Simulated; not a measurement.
# VF6Cs2Tl, a composed functional: a self-consistent calculation at fixed positions

Program: an electronic-structure code (development build), plane waves with its own PAW datasets. The cell matches entry 1534151 of the Crystallography Open Database, at 1.023 times its volume per atom.

## Input

Lengths are in Å, energies in eV and positions fractional. Keys for the starting density, mixing and convergence are left out.

```yaml
crystal:
  lattice:
    - [0.0, 4.651998, 4.651998]
    - [4.651998, 0.0, 4.651998]
    - [4.651998, 4.651998, 0.0]
  atoms:
    - { symbol: V, position: [0.0, 0.0, 0.0] }
    - { symbol: F, position: [0.79, 0.21, 0.21] }
    - { symbol: F, position: [0.21, 0.79, 0.21] }
    - { symbol: F, position: [0.21, 0.79, 0.79] }
    - { symbol: F, position: [0.79, 0.21, 0.79] }
    - { symbol: F, position: [0.21, 0.21, 0.79] }
    - { symbol: F, position: [0.79, 0.79, 0.21] }
    - { symbol: Cs, position: [0.25, 0.25, 0.25] }
    - { symbol: Cs, position: [0.75, 0.75, 0.75] }
    - { symbol: Tl, position: [0.5, 0.5, 0.5] }
kpoints:
  mp_grid: { grid: [2, 2, 2], shift: [0, 0, 0] }
magnetization:
  spin_polarized: false
scf:
  occupations: { method: cold, width: 0.0392 }
hamiltonian:
  pseudopotentials: { kind: paw }
  xc: { exchange: pbe, correlation: pbe, exx: { coeff: 0.155 } }
basis:
  ecutwfc: 420
```

## Result

The hybrid ran on the mesh above. Its free energy and density were then corrected to a 4×4×4 mesh, by adding the change that a PBE run showed between the two meshes.

- Free energy: -30560.7049 eV per cell, -3056.0705 eV per atom (its zero depends on the PAW datasets)
- Valence electrons: 86
- k-points at the start of the run: 3
- Spin: not polarised

Electrons near each atom are the smooth valence density's integral over a sphere (radii in Å: V 1.40, F 0.96, Cs 1.40, Tl 1.40). The spheres may overlap, only waves up to 11 Å⁻¹ are summed, and the values aren't ionic charges.

| Atom | Electrons |
|---|---|
| V 1 | 12.84 |
| F 2 | 6.73 |
| F 3 | 6.73 |
| F 4 | 6.73 |
| F 5 | 6.73 |
| F 6 | 6.73 |
| F 7 | 6.73 |
| Cs 8 | 6.69 |
| Cs 9 | 6.69 |
| Tl 10 | 11.14 |

Long-wave Fourier components of the smooth valence density, as its integral over the cell times exp(-iG·r), in electrons:

| h k l | d, Å | Re | Im |
|---|---|---|---|
| 0 0 1 | 5.372 | 10.4 | 0.00 |
| 0 1 0 | 5.372 | 10.4 | 0.00 |
| 1 0 0 | 5.372 | 10.4 | 0.00 |
| 1 1 1 | 5.372 | 10.4 | 0.00 |
| 0 1 1 | 4.652 | 23.5 | 0.00 |
| 1 0 1 | 4.652 | 23.5 | 0.00 |
| 1 1 0 | 4.652 | 23.5 | 0.00 |
| 1 2 1 | 3.289 | 14.6 | 0.00 |
| 2 1 1 | 3.289 | 14.6 | 0.00 |
| 0 1 -1 | 3.289 | 14.6 | 0.00 |
| 1 0 -1 | 3.289 | 14.6 | 0.00 |
| 1 1 2 | 3.289 | 14.6 | 0.00 |
| 1 -1 0 | 3.289 | 14.6 | 0.00 |
| 0 1 2 | 2.805 | -0.68 | 0.00 |

This state isn't known to be the ground state.
